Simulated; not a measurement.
# LaIr3B2, a composed functional: a self-consistent calculation at fixed positions

Program: an electronic-structure code (development build), plane waves with its own PAW datasets. The cell is strained, with displaced atoms. It was generated, and needn't be a real material.

## Input

Lengths are in Å, energies in eV and positions fractional. Keys for the starting density, mixing and convergence are left out.

```yaml
crystal:
  lattice:
    - [5.51977, 0.034881, -0.017187]
    - [-2.729677, 4.96443, 0.033406]
    - [-0.009661, 0.016106, 3.237728]
  atoms:
    - { symbol: La, position: [0.998915, 0.980471, 0.985355] }
    - { symbol: Ir, position: [0.525286, 0.995999, 0.481743], spin: 1.0 }
    - { symbol: Ir, position: [0.540184, 0.525643, 0.545786], spin: 1.0 }
    - { symbol: Ir, position: [0.998629, 0.431222, 0.5111], spin: 1.0 }
    - { symbol: B, position: [0.302873, 0.630106, 0.051979] }
    - { symbol: B, position: [0.590733, 0.291329, 0.078695] }
kpoints:
  mp_grid: { grid: [4, 4, 6], shift: [0, 0, 0] }
magnetization:
  spin_polarized: true
scf:
  occupations: { method: gaussian, width: 0.0375 }
hamiltonian:
  pseudopotentials: { kind: paw }
  xc:
    exchange: pbe
    correlation: pbe
    exx: { coeff: 0.243, omega: 0.151 }
basis:
  ecutwfc: 420
```

## Result

- Free energy: -42380.0771 eV per cell, -7063.3462 eV per atom (its zero depends on the PAW datasets)
- Energy extrapolated to zero smearing: -42380.0769 eV per cell
- Valence electrons: 68
- k-points at the start of the run: 52
- Spin: collinear
- Total spin moment of the cell: about -0.1 μB

Electrons near each atom are the smooth valence density's integral over a sphere (radii in Å: La 1.40, Ir 1.40, B 1.15). The spheres may overlap, only waves up to 11 Å⁻¹ are summed, and the values aren't ionic charges. The spin moments are the program's own, from other spheres that don't overlap.

| Atom | Electrons | Spin moment, μB |
|---|---|---|
| La 1 | 8.30 | 0.00 |
| Ir 2 | 16.24 | 0.09 |
| Ir 3 | 16.24 | 0.00 |
| Ir 4 | 16.15 | -0.16 |
| B 5 | 2.85 | 0.00 |
| B 6 | 3.04 | -0.01 |

Long-wave Fourier components of the smooth valence density, as its integral over the cell times exp(-iG·r), in electrons:

| h k l | d, Å | Re | Im |
|---|---|---|---|
| 0 1 0 | 4.981 | -7.26 | -2.88 |
| 1 0 0 | 4.854 | -8.46 | 4.89 |
| 1 -1 0 | 4.803 | -6.86 | 5.92 |
| 0 0 1 | 3.238 | -24.3 | 1.67 |
| 1 1 0 | 2.861 | -3.90 | -4.71 |
| 1 -2 0 | 2.830 | -6.82 | -6.92 |
| 2 -1 0 | 2.760 | -3.12 | 4.41 |
| 0 1 1 | 2.727 | 9.58 | -1.05 |
| 0 1 -1 | 2.702 | 10.3 | 5.77 |
| 1 -1 -1 | 2.697 | 10.7 | -8.53 |
| 1 0 -1 | 2.694 | 10.7 | -4.15 |
| 1 0 1 | 2.693 | 9.60 | -3.93 |
| 1 -1 1 | 2.672 | 10.5 | -1.19 |
| 0 2 0 | 2.491 | 22.6 | 4.07 |

This state isn't known to be the ground state.
